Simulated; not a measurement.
# As2Pd2Ca, PBE: a self-consistent calculation at fixed positions

Program: an electronic-structure code (development build), plane waves with its own PAW datasets. The cell is a known structure type with other elements put in, at an estimated volume. It was generated, and needn't be a real material.

## Input

Lengths are in Å, energies in eV and positions fractional. Keys for the starting density, mixing and convergence are left out.

```yaml
crystal:
  lattice:
    - [0.0, 4.335557, 0.0]
    - [4.335557, 0.0, 0.0]
    - [2.167779, 2.167779, -4.967847]
  atoms:
    - { symbol: As, position: [0.386, 0.386, 0.228] }
    - { symbol: As, position: [0.614, 0.614, 0.772] }
    - { symbol: Pd, position: [0.75, 0.25, 0.5] }
    - { symbol: Pd, position: [0.25, 0.75, 0.5] }
    - { symbol: Ca, position: [0.0, 0.0, 0.0] }
kpoints:
  mp_grid: { grid: [5, 5, 4], shift: [0.0, 0.0, 0.5] }
magnetization:
  spin_polarized: false
scf:
  occupations: { method: fermi_dirac }
  lower_state_search: "off"
hamiltonian:
  pseudopotentials: { kind: paw }
  xc: pbe
basis:
  ecutwfc: 420
```

## Result

- Free energy: -25478.3285 eV per cell, -5095.6657 eV per atom (its zero depends on the PAW datasets)
- Energy extrapolated to zero smearing: -25478.2964 eV per cell
- Valence electrons: 76
- k-points at the start of the run: 30
- Spin: not polarised

Electrons near each atom are the smooth valence density's integral over a sphere (radii in Å: As 1.40, Pd 1.40, Ca 1.40). The spheres may overlap, only waves up to 11 Å⁻¹ are summed, and the values aren't ionic charges.

| Atom | Electrons |
|---|---|
| As 1 | 14.38 |
| As 2 | 14.38 |
| Pd 3 | 17.41 |
| Pd 4 | 17.41 |
| Ca 5 | 8.41 |

Long-wave Fourier components of the smooth valence density, as its integral over the cell times exp(-iG·r), in electrons:

| h k l | d, Å | Re | Im |
|---|---|---|---|
| 0 0 1 | 4.968 | -19.2 | 0.00 |
| 0 1 0 | 3.974 | -10.8 | 0.00 |
| 1 0 0 | 3.974 | -10.8 | 0.00 |
| 0 1 1 | 3.974 | -10.8 | 0.00 |
| 1 0 1 | 3.974 | -10.8 | 0.00 |
| 1 1 1 | 3.066 | 2.27 | 0.00 |
| 1 -1 0 | 3.066 | 2.27 | 0.00 |
| 0 1 2 | 2.632 | 14.9 | 0.00 |
| 0 1 -1 | 2.632 | 14.9 | 0.00 |
| 1 0 2 | 2.632 | 14.9 | 0.00 |
| 1 0 -1 | 2.632 | 14.9 | 0.00 |
| 1 1 0 | 2.609 | 28.0 | 0.00 |
| 1 1 2 | 2.609 | 28.0 | 0.00 |
| 1 -1 1 | 2.609 | 28.0 | 0.00 |

This state isn't known to be the ground state.
